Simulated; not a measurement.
# Fe2N4C2, PBE: a self-consistent calculation at fixed positions

Program: an electronic-structure code (development build), plane waves with its own PAW datasets. The cell is strained, with displaced atoms. It was generated, and needn't be a real material.

## Input

Lengths are in Å, energies in eV and positions fractional. Keys for the starting density, mixing and convergence are left out.

```yaml
crystal:
  lattice:
    - [1.60572, 2.83021, 0.014009]
    - [-1.722015, 2.897353, 0.007922]
    - [0.017506, 0.036414, 9.504157]
  atoms:
    - { symbol: Fe, position: [0.006969, 0.982944, 0.499854] }
    - { symbol: Fe, position: [0.017236, 0.026777, 0.995775] }
    - { symbol: "N", position: [0.669534, 0.653368, 0.380678] }
    - { symbol: "N", position: [0.339949, 0.35292, 0.885899] }
    - { symbol: "N", position: [0.669045, 0.658763, 0.122437] }
    - { symbol: "N", position: [0.333834, 0.331533, 0.615599] }
    - { symbol: C, position: [0.68004, 0.675637, 0.243921] }
    - { symbol: C, position: [0.326564, 0.3319, 0.752297] }
kpoints:
  mp_grid: { grid: [6, 6, 2], shift: [0.0, 0.5, 0.0] }
magnetization:
  spin_polarized: false
scf:
  occupations: { method: fermi_dirac }
  lower_state_search: "off"
hamiltonian:
  pseudopotentials: { kind: paw }
  xc: pbe
basis:
  ecutwfc: 420
```

## Result

- Free energy: -10994.1960 eV per cell, -1374.2745 eV per atom (its zero depends on the PAW datasets)
- Energy extrapolated to zero smearing: -10994.0342 eV per cell
- Valence electrons: 60
- k-points at the start of the run: 36
- Spin: not polarised

Electrons near each atom are the smooth valence density's integral over a sphere (radii in Å: Fe 1.40, N 1.02, C 1.06). The spheres may overlap, only waves up to 11 Å⁻¹ are summed, and the values aren't ionic charges.

| Atom | Electrons |
|---|---|
| Fe 1 | 15.39 |
| Fe 2 | 15.42 |
| N 3 | 5.13 |
| N 4 | 5.20 |
| N 5 | 5.44 |
| N 6 | 5.14 |
| C 7 | 5.25 |
| C 8 | 4.84 |

Long-wave Fourier components of the smooth valence density, as the integral over the cell of the density times exp(-iG·r), in electrons:

| h k l | d, Å | Re | Im |
|---|---|---|---|
| 0 0 1 | 9.504 | 0.14 | 0.12 |
| 0 0 2 | 4.752 | 22.9 | 0.62 |
| 0 0 3 | 3.168 | -0.46 | 1.37 |
| 0 1 0 | 2.928 | 13.0 | -0.62 |
| 1 1 0 | 2.862 | 13.6 | -2.23 |
| 1 0 0 | 2.826 | 13.7 | -1.46 |
| 0 1 1 | 2.798 | 10.4 | -2.43 |
| 0 1 -1 | 2.797 | -11.0 | -3.17 |
| 1 1 1 | 2.746 | -10.8 | -2.84 |
| 1 1 -1 | 2.735 | 10.4 | -4.06 |
| 1 0 1 | 2.714 | 10.5 | -0.46 |
| 1 0 -1 | 2.704 | -10.8 | -0.83 |
| 0 1 2 | 2.493 | 21.2 | -0.79 |
| 0 1 -2 | 2.492 | 21.0 | -1.27 |

This state isn't known to be the ground state. Spin polarisation was switched off, and a magnetic state may lie much lower.
